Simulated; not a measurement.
# S4Au8Se, PBE: a self-consistent calculation at fixed positions

Program: an electronic-structure code (development build), plane waves with its own PAW datasets. The cell is a crystal's, with a point defect. It was generated, and needn't be a real material.

## Input

Lengths are in Å, energies in eV and positions fractional. Keys for the starting density, mixing and convergence are left out.

```yaml
crystal:
  lattice:
    - [5.111665, 0.03888, -5.148563]
    - [0.044945, 5.293623, 0.006065]
    - [5.287863, 0.051009, 5.324761]
  atoms:
    - { symbol: S, position: [0.997315, 0.988831, 0.012048] }
    - { symbol: S, position: [0.482409, 0.04073, 0.519925] }
    - { symbol: S, position: [0.003104, 0.508656, 0.490254] }
    - { symbol: S, position: [0.447815, 0.514617, 0.960074] }
    - { symbol: Au, position: [0.991765, 0.231432, 0.236994] }
    - { symbol: Au, position: [0.542757, 0.207877, 0.772486] }
    - { symbol: Au, position: [0.225555, 0.7216, 0.970571] }
    - { symbol: Au, position: [0.75072, 0.72565, 0.496193] }
    - { symbol: Au, position: [0.270702, 0.739341, 0.501545] }
    - { symbol: Au, position: [0.729289, 0.740784, 0.96885] }
    - { symbol: Au, position: [0.017298, 0.222862, 0.736236] }
    - { symbol: Au, position: [0.473711, 0.263307, 0.27495] }
    - { symbol: Se, position: [0.820093, 0.26541, 0.002576] }
kpoints:
  mp_grid: { grid: [3, 4, 3], shift: [0.0, 0.5, 0.5] }
magnetization:
  spin_polarized: false
scf:
  occupations: { method: fermi_dirac }
  lower_state_search: "off"
hamiltonian:
  pseudopotentials: { kind: paw }
  xc: pbe
basis:
  ecutwfc: 420
```

## Result

- Free energy: -114262.6093 eV per cell, -8789.4315 eV per atom (its zero depends on the PAW datasets)
- Energy extrapolated to zero smearing: -114262.5487 eV per cell
- Valence electrons: 192
- k-points at the start of the run: 18
- Spin: not polarised

Electrons near each atom are the smooth valence density's integral over a sphere (radii in Å: S 1.32, Au 1.40, Se 1.40). The spheres may overlap, only waves up to 11 Å⁻¹ are summed, and the values aren't ionic charges.

| Atom | Electrons |
|---|---|
| S 1 | 6.51 |
| S 2 | 5.98 |
| S 3 | 5.78 |
| S 4 | 6.25 |
| Au 5 | 18.32 |
| Au 6 | 18.14 |
| Au 7 | 18.41 |
| Au 8 | 17.91 |
| Au 9 | 17.96 |
| Au 10 | 17.94 |
| Au 11 | 17.92 |
| Au 12 | 17.86 |
| Se 13 | 16.16 |

Long-wave Fourier components of the smooth valence density, as its integral over the cell times exp(-iG·r), in electrons:

| h k l | d, Å | Re | Im |
|---|---|---|---|
| 0 0 1 | 7.504 | 13.7 | 7.37 |
| 1 0 0 | 7.255 | 5.47 | 12.1 |
| 0 1 0 | 5.293 | -1.36 | -13.4 |
| 1 0 -1 | 5.234 | 12.0 | 14.9 |
| 1 0 1 | 5.197 | 5.45 | 10.9 |
| 0 1 1 | 4.353 | -6.61 | -7.06 |
| 1 1 0 | 4.298 | 12.8 | -5.37 |
| 0 1 -1 | 4.298 | 5.41 | -16.4 |
| 1 -1 0 | 4.254 | -11.0 | 7.99 |
| 0 0 2 | 3.752 | 24.9 | 14.4 |
| 1 1 1 | 3.740 | 23.0 | -1.20 |
| 1 -1 -1 | 3.725 | 1.00 | 15.0 |
| 1 1 -1 | 3.718 | 24.0 | -1.41 |
| 1 -1 1 | 3.677 | -2.03 | 0.70 |

This state isn't known to be the ground state.
